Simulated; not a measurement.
# SrCoO6KNb, PBE +U: a self-consistent calculation at fixed positions

Program: an electronic-structure code (development build), plane waves with its own PAW datasets. The cell is a stack of two films. It was generated, and needn't be a real material.

## Input

Lengths are in Å, energies in eV and positions fractional. Keys for the starting density, mixing and convergence are left out.

```yaml
crystal:
  lattice:
    - [3.964384, -0.067115, -0.035188]
    - [0.066871, -3.83901, -0.077235]
    - [-0.078247, 0.172373, 8.719283]
  atoms:
    - { symbol: Sr, position: [0.125909, 0.17, 0.316059] }
    - { symbol: Co, position: [0.55506, 0.581834, 0.108841], spin: 3.0 }
    - { symbol: O, position: [0.53159, 0.638634, 0.313908] }
    - { symbol: O, position: [0.566906, 0.160737, 0.10107] }
    - { symbol: O, position: [0.094092, 0.602618, 0.10677] }
    - { symbol: K, position: [0.217175, 0.574877, 0.847493] }
    - { symbol: Nb, position: [0.664042, 0.132569, 0.603463], spin: 1.0 }
    - { symbol: O, position: [0.685201, 0.591442, 0.599125] }
    - { symbol: O, position: [0.162121, 0.194919, 0.605827] }
    - { symbol: O, position: [0.625935, 0.083269, 0.815996] }
kpoints:
  mp_grid: { grid: [5, 5, 2], shift: [0.5, 0.0, 0.0] }
magnetization:
  spin_polarized: true
scf:
  occupations: { method: fermi_dirac }
  lower_state_search: "off"
hamiltonian:
  pseudopotentials: { kind: paw }
  xc: pbe
  hubbard:
    projectors: all-electron-ortho-atomic
    sites:
      - { species: Co, l: d, u: 3.0, j: 0.61 }
      - { species: Nb, l: d, u: 3.52, j: 0.61 }
basis:
  ecutwfc: 420
```

## Result

- Free energy: -18160.7856 eV per cell, -1816.0786 eV per atom (its zero depends on the PAW datasets)
- Energy extrapolated to zero smearing: -18160.7618 eV per cell
- Valence electrons: 85
- k-points at the start of the run: 26
- Spin: collinear
- Total spin moment of the cell: about 1.1 μB

Electrons near each atom are the smooth valence density's integral over a sphere (radii in Å: Sr 1.40, Co 1.39, O 0.95, K 1.40, Nb 1.40). The spheres may overlap, only waves up to 11 Å⁻¹ are summed, and the values aren't ionic charges. The spin moments are the program's own, from other spheres that don't overlap.

| Atom | Electrons | Spin moment, μB |
|---|---|---|
| Sr 1 | 8.16 | 0.00 |
| Co 2 | 18.08 | 0.90 |
| O 3 | 5.61 | -0.09 |
| O 4 | 5.71 | 0.14 |
| O 5 | 5.64 | 0.00 |
| K 6 | 8.04 | 0.00 |
| Nb 7 | 12.35 | 0.00 |
| O 8 | 5.87 | -0.01 |
| O 9 | 5.79 | 0.00 |
| O 10 | 5.65 | 0.00 |

Long-wave Fourier components of the smooth valence density, as its integral over the cell times exp(-iG·r), in electrons:

| h k l | d, Å | Re | Im |
|---|---|---|---|
| 0 0 1 | 8.713 | 4.44 | -4.57 |
| 0 0 2 | 4.357 | -3.07 | -24.4 |
| 1 0 0 | 3.962 | -20.1 | 5.59 |
| 0 1 0 | 3.835 | -11.8 | -3.76 |
| 1 0 -1 | 3.630 | -4.64 | -8.10 |
| 1 0 1 | 3.584 | -10.9 | 1.31 |
| 0 1 -1 | 3.562 | -20.5 | 0.90 |
| 0 1 1 | 3.460 | -5.46 | 21.0 |
| 1 0 -2 | 2.956 | -13.8 | -8.38 |
| 0 1 -2 | 2.937 | -1.04 | -7.53 |
| 1 0 2 | 2.907 | 12.0 | 15.6 |
| 0 0 3 | 2.904 | -3.95 | -1.63 |
| 0 1 2 | 2.824 | -3.94 | 7.86 |
| 1 1 0 | 2.803 | 5.27 | -1.69 |

This state isn't known to be the ground state.
